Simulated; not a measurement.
# Sm2I4, PBE with spin-orbit coupling: a self-consistent calculation at fixed positions

Program: an electronic-structure code (development build), plane waves with its own PAW datasets. The cell is a known structure type with other elements put in, at an estimated volume. It was generated, and needn't be a real material.

## Input

Lengths are in Å, energies in eV and positions fractional. Keys for the starting density, mixing and convergence are left out.

```yaml
crystal:
  lattice:
    - [4.389912, 0.0, 0.0]
    - [0.0, 4.389912, 0.0]
    - [0.0, 0.0, 12.453364]
  atoms:
    - { symbol: Sm, position: [0.0, 0.0, 0.0], spin: 5, spin_axis: [-0.72499, 0.0085, -0.6887] }
    - { symbol: Sm, position: [0.5, 0.5, 0.5], spin: 5, spin_axis: [-0.72499, 0.0085, -0.6887] }
    - { symbol: I, position: [0.0, 0.5, 0.139] }
    - { symbol: I, position: [0.0, 0.5, 0.639] }
    - { symbol: I, position: [0.5, 0.0, 0.361] }
    - { symbol: I, position: [0.5, 0.0, 0.861] }
kpoints:
  mp_grid: { grid: [4, 4, 2], shift: [0.5, 0.5, 0.5] }
magnetization:
  noncollinear: true
  spin_orbit: true
scf:
  occupations: { method: fermi_dirac }
hamiltonian:
  pseudopotentials: { kind: paw_fr }
  xc: pbe
basis:
  ecutwfc: 420
```

## Result

- Free energy: -46575.9426 eV per cell, -7762.6571 eV per atom (its zero depends on the PAW datasets)
- Energy extrapolated to zero smearing: -46575.7131 eV per cell
- Valence electrons: 100
- k-points at the start of the run: 16
- Spin: spinor wavefunctions
- Total spin moment of the cell: about (0.0, 0.0, -11.9) μB

Electrons near each atom are the smooth valence density's integral over a sphere (radii in Å: Sm 1.40, I 1.40). The spheres may overlap, only waves up to 11 Å⁻¹ are summed, and the values aren't ionic charges. The spin moments are the program's own, under a smooth weight round each atom that overlaps its neighbours', so an atom can show some of a neighbour's spin and they needn't add up to the total.

| Atom | Electrons | Spin moment (x, y, z), μB |
|---|---|---|
| Sm 1 | 14.04 | -0.02, 0.00, -5.39 |
| Sm 2 | 14.04 | -0.02, 0.00, -5.39 |
| I 3 | 15.26 | 0.00, 0.00, 0.01 |
| I 4 | 15.26 | 0.00, 0.00, 0.01 |
| I 5 | 15.26 | 0.00, 0.00, 0.01 |
| I 6 | 15.26 | 0.00, 0.00, 0.01 |

Long-wave Fourier components of the smooth valence density, as its integral over the cell times exp(-iG·r), in electrons:

| h k l | d, Å | Re | Im |
|---|---|---|---|
| 0 0 2 | 6.227 | 16.5 | 0.00 |
| 0 1 1 | 4.140 | 22.4 | 0.00 |
| 0 1 -1 | 4.140 | 22.4 | 0.00 |
| 1 0 1 | 4.140 | 22.4 | 0.00 |
| 1 0 -1 | 4.140 | 22.4 | 0.00 |
| 0 1 2 | 3.588 | 0.00 | 46.0 |
| 0 1 -2 | 3.588 | 0.00 | -46.0 |
| 1 0 2 | 3.588 | 0.00 | -46.0 |
| 1 0 -2 | 3.588 | 0.00 | 46.0 |
| 0 0 4 | 3.113 | -21.0 | 0.00 |
| 1 1 0 | 3.104 | -23.4 | 0.00 |
| 1 -1 0 | 3.104 | -23.4 | 0.00 |
| 0 1 3 | 3.016 | 17.8 | 0.00 |
| 0 1 -3 | 3.016 | 17.8 | 0.00 |

This state isn't known to be the ground state. An open f shell has many self-consistent states, and a run often ends in a higher one.
